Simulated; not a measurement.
# Cs3Se2O8H, PBE: a self-consistent calculation at fixed positions

Program: an electronic-structure code (development build), plane waves with its own PAW datasets. The cell is strained, with displaced atoms. It was generated, and needn't be a real material.

## Input

Lengths are in Å, energies in eV and positions fractional. Keys for the starting density, mixing and convergence are left out.

```yaml
crystal:
  lattice:
    - [5.483509, 3.312298, -0.077319]
    - [5.350698, -3.085623, -0.047355]
    - [3.286173, 0.103523, -7.891527]
  atoms:
    - { symbol: Cs, position: [0.995835, 0.002789, 0.993494] }
    - { symbol: Cs, position: [0.198218, 0.18288, 0.402458] }
    - { symbol: Cs, position: [0.80893, 0.796509, 0.606235] }
    - { symbol: Se, position: [0.428818, 0.437154, 0.766883] }
    - { symbol: Se, position: [0.573347, 0.573227, 0.22995] }
    - { symbol: O, position: [0.686169, 0.288294, 0.301398] }
    - { symbol: O, position: [0.732877, 0.301901, 0.68711] }
    - { symbol: O, position: [0.307994, 0.73033, 0.691338] }
    - { symbol: O, position: [0.279783, 0.69706, 0.309901] }
    - { symbol: O, position: [0.394588, 0.37854, 0.987391] }
    - { symbol: O, position: [0.60344, 0.617219, 0.029425] }
    - { symbol: O, position: [0.302617, 0.269562, 0.731627] }
    - { symbol: O, position: [0.724652, 0.714234, 0.26351] }
    - { symbol: H, position: [0.493045, 0.491109, 0.003664] }
kpoints:
  mp_grid: { grid: [4, 4, 3], shift: [0.0, 0.0, 0.5] }
magnetization:
  spin_polarized: false
scf:
  occupations: { method: fermi_dirac }
  lower_state_search: "off"
hamiltonian:
  pseudopotentials: { kind: paw }
  xc: pbe
basis:
  ecutwfc: 420
```

## Result

- Free energy: -32502.6836 eV per cell, -2321.6203 eV per atom (its zero depends on the PAW datasets)
- Energy extrapolated to zero smearing: -32502.6836 eV per cell
- Valence electrons: 108
- k-points at the start of the run: 26
- Spin: not polarised

Electrons near each atom are the smooth valence density's integral over a sphere (radii in Å: Cs 1.40, Se 1.40, O 0.95, H 0.66). The spheres may overlap, only waves up to 11 Å⁻¹ are summed, and the values aren't ionic charges.

| Atom | Electrons |
|---|---|
| Cs 1 | 6.71 |
| Cs 2 | 6.70 |
| Cs 3 | 6.70 |
| Se 4 | 17.75 |
| Se 5 | 18.84 |
| O 6 | 5.95 |
| O 7 | 5.71 |
| O 8 | 5.84 |
| O 9 | 5.80 |
| O 10 | 5.75 |
| O 11 | 5.89 |
| O 12 | 5.64 |
| O 13 | 5.68 |
| H 14 | 0.71 |

Long-wave Fourier components of the smooth valence density, as its integral over the cell times exp(-iG·r), in electrons:

| h k l | d, Å | Re | Im |
|---|---|---|---|
| 0 0 1 | 7.853 | 1.74 | -0.21 |
| 1 0 0 | 5.466 | -32.1 | 0.45 |
| 0 1 0 | 5.295 | -30.6 | 0.85 |
| 1 1 1 | 5.240 | -16.1 | 1.02 |
| 1 0 1 | 5.048 | 8.90 | 1.26 |
| 1 1 0 | 4.975 | 27.8 | -1.38 |
| 0 1 1 | 4.872 | 9.13 | 1.10 |
| 1 0 -1 | 4.078 | -22.7 | 0.13 |
| 0 1 -1 | 4.028 | -21.9 | -1.22 |
| 0 0 2 | 3.926 | -31.2 | -2.06 |
| 1 1 2 | 3.926 | -18.8 | 0.92 |
| 1 1 -1 | 3.608 | 29.6 | 0.06 |
| 1 0 2 | 3.594 | 33.6 | 0.29 |
| 0 1 2 | 3.513 | 31.7 | 0.36 |

This state isn't known to be the ground state.
